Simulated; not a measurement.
# Se4I4As4, a composed functional: a self-consistent calculation at fixed positions

Program: an electronic-structure code (development build), plane waves with its own PAW datasets. The cell is strained, with displaced atoms. It was generated, and needn't be a real material.

## Input

Lengths are in Å, energies in eV and positions fractional. Keys for the starting density, mixing and convergence are left out.

```yaml
crystal:
  lattice:
    - [8.70354, 0.164352, -0.067635]
    - [0.07789, 4.178346, 0.07991]
    - [-0.724256, 0.173777, 9.623071]
  atoms:
    - { symbol: Se, position: [0.068449, 0.005882, 0.176497] }
    - { symbol: Se, position: [0.404872, 0.558869, 0.311144] }
    - { symbol: Se, position: [0.915884, 0.020887, 0.832622] }
    - { symbol: Se, position: [0.583494, 0.418538, 0.689376] }
    - { symbol: I, position: [0.295524, 0.493281, 0.914488] }
    - { symbol: I, position: [0.202995, 0.033263, 0.549287] }
    - { symbol: I, position: [0.712078, 0.526766, 0.071113] }
    - { symbol: I, position: [0.76007, 0.010724, 0.414055] }
    - { symbol: As, position: [0.348556, 0.13222, 0.145242] }
    - { symbol: As, position: [0.148993, 0.639707, 0.361889] }
    - { symbol: As, position: [0.637177, 0.8764, 0.856634] }
    - { symbol: As, position: [0.852531, 0.370767, 0.6487] }
kpoints:
  mp_grid: { grid: [2, 4, 2], shift: [0.0, 0.0, 0.5] }
magnetization:
  spin_polarized: false
scf:
  occupations: { method: fermi_dirac }
  lower_state_search: "off"
hamiltonian:
  pseudopotentials: { kind: paw }
  xc: { exchange: { rpw86: 0.23, rpbe: 0.77 }, correlation: pbe }
basis:
  ecutwfc: 420
```

## Result

- Free energy: -71526.1933 eV per cell, -5960.5161 eV per atom (its zero depends on the PAW datasets)
- Energy extrapolated to zero smearing: -71526.1919 eV per cell
- Valence electrons: 192
- k-points at the start of the run: 8
- Spin: not polarised

Electrons near each atom are the smooth valence density's integral over a sphere (radii in Å: Se 1.40, I 1.40, As 1.40). The spheres may overlap, only waves up to 11 Å⁻¹ are summed, and the values aren't ionic charges.

| Atom | Electrons |
|---|---|
| Se 1 | 14.99 |
| Se 2 | 15.06 |
| Se 3 | 15.02 |
| Se 4 | 15.00 |
| I 5 | 15.09 |
| I 6 | 15.14 |
| I 7 | 15.14 |
| I 8 | 15.05 |
| As 9 | 13.84 |
| As 10 | 14.12 |
| As 11 | 13.89 |
| As 12 | 13.97 |

Long-wave Fourier components of the smooth valence density, as its integral over the cell times exp(-iG·r), in electrons:

| h k l | d, Å | Re | Im |
|---|---|---|---|
| 0 0 1 | 9.612 | 2.07 | -2.02 |
| 1 0 0 | 8.669 | -1.88 | 0.42 |
| 1 0 -1 | 6.724 | 23.5 | 4.69 |
| 1 0 1 | 6.184 | -44.3 | 1.47 |
| 0 0 2 | 4.806 | -13.6 | 6.86 |
| 1 0 -2 | 4.361 | 0.89 | 0.13 |
| 2 0 0 | 4.334 | -32.2 | -2.68 |
| 0 1 0 | 4.174 | 2.93 | -5.59 |
| 2 0 -1 | 4.082 | 4.72 | 3.06 |
| 1 0 2 | 4.061 | 5.00 | -4.66 |
| 0 1 1 | 3.884 | 8.94 | -0.71 |
| 2 0 1 | 3.833 | 4.91 | 10.4 |
| 1 1 0 | 3.821 | 35.3 | 0.88 |
| 0 1 -1 | 3.775 | -16.1 | 6.85 |

This state isn't known to be the ground state.
